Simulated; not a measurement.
# Al2Si2Na2, PBE: a self-consistent calculation at fixed positions

Program: an electronic-structure code (development build), plane waves with its own PAW datasets. The cell is strained, with displaced atoms. It was generated, and needn't be a real material.

## Input

Lengths are in Å, energies in eV and positions fractional. Keys for the starting density, mixing and convergence are left out.

```yaml
crystal:
  lattice:
    - [4.146845, 0.009086, 0.004652]
    - [0.009086, 4.120322, -0.002404]
    - [0.008302, -0.00429, 7.364779]
  atoms:
    - { symbol: Al, position: [0.780469, 0.215645, 0.012237] }
    - { symbol: Al, position: [0.268557, 0.815499, 0.026939] }
    - { symbol: Si, position: [0.202877, 0.2634, 0.227114] }
    - { symbol: Si, position: [0.766634, 0.742794, 0.753994] }
    - { symbol: Na, position: [0.165379, 0.199077, 0.629886] }
    - { symbol: Na, position: [0.741522, 0.768175, 0.355694] }
kpoints:
  mp_grid: { grid: [4, 5, 3], shift: [0.0, 0.5, 0.5] }
magnetization:
  spin_polarized: false
scf:
  occupations: { method: fermi_dirac }
  lower_state_search: "off"
hamiltonian:
  pseudopotentials: { kind: paw }
  xc: pbe
basis:
  ecutwfc: 420
```

## Result

- Free energy: -5318.7028 eV per cell, -886.4505 eV per atom (its zero depends on the PAW datasets)
- Energy extrapolated to zero smearing: -5318.6827 eV per cell
- Valence electrons: 32
- k-points at the start of the run: 31
- Spin: not polarised

Electrons near each atom are the smooth valence density's integral over a sphere (radii in Å: Al 1.40, Si 1.40, Na 1.40). The spheres may overlap, only waves up to 11 Å⁻¹ are summed, and the values aren't ionic charges.

| Atom | Electrons |
|---|---|
| Al 1 | 2.13 |
| Al 2 | 2.11 |
| Si 3 | 3.39 |
| Si 4 | 3.08 |
| Na 5 | 8.35 |
| Na 6 | 8.33 |

Long-wave Fourier components of the smooth valence density, as the integral over the cell of the density times exp(-iG·r), in electrons:

| h k l | d, Å | Re | Im |
|---|---|---|---|
| 0 0 1 | 7.365 | -5.75 | -1.01 |
| 1 0 0 | 4.147 | 4.38 | 1.07 |
| 0 1 0 | 4.120 | 3.73 | 0.19 |
| 0 0 2 | 3.682 | -3.82 | -1.08 |
| 1 0 1 | 3.617 | 4.56 | 2.25 |
| 1 0 -1 | 3.610 | -8.70 | -2.98 |
| 0 1 -1 | 3.598 | -8.67 | -0.98 |
| 0 1 1 | 3.594 | 5.70 | 0.96 |
| 1 1 0 | 2.929 | -12.1 | -4.95 |
| 1 -1 0 | 2.916 | 14.0 | 2.76 |
| 1 0 2 | 2.756 | -12.5 | -4.89 |
| 1 0 -2 | 2.750 | 11.6 | 2.45 |
| 0 1 -2 | 2.747 | 12.5 | 0.21 |
| 0 1 2 | 2.744 | -12.5 | -2.56 |

This state isn't known to be the ground state.
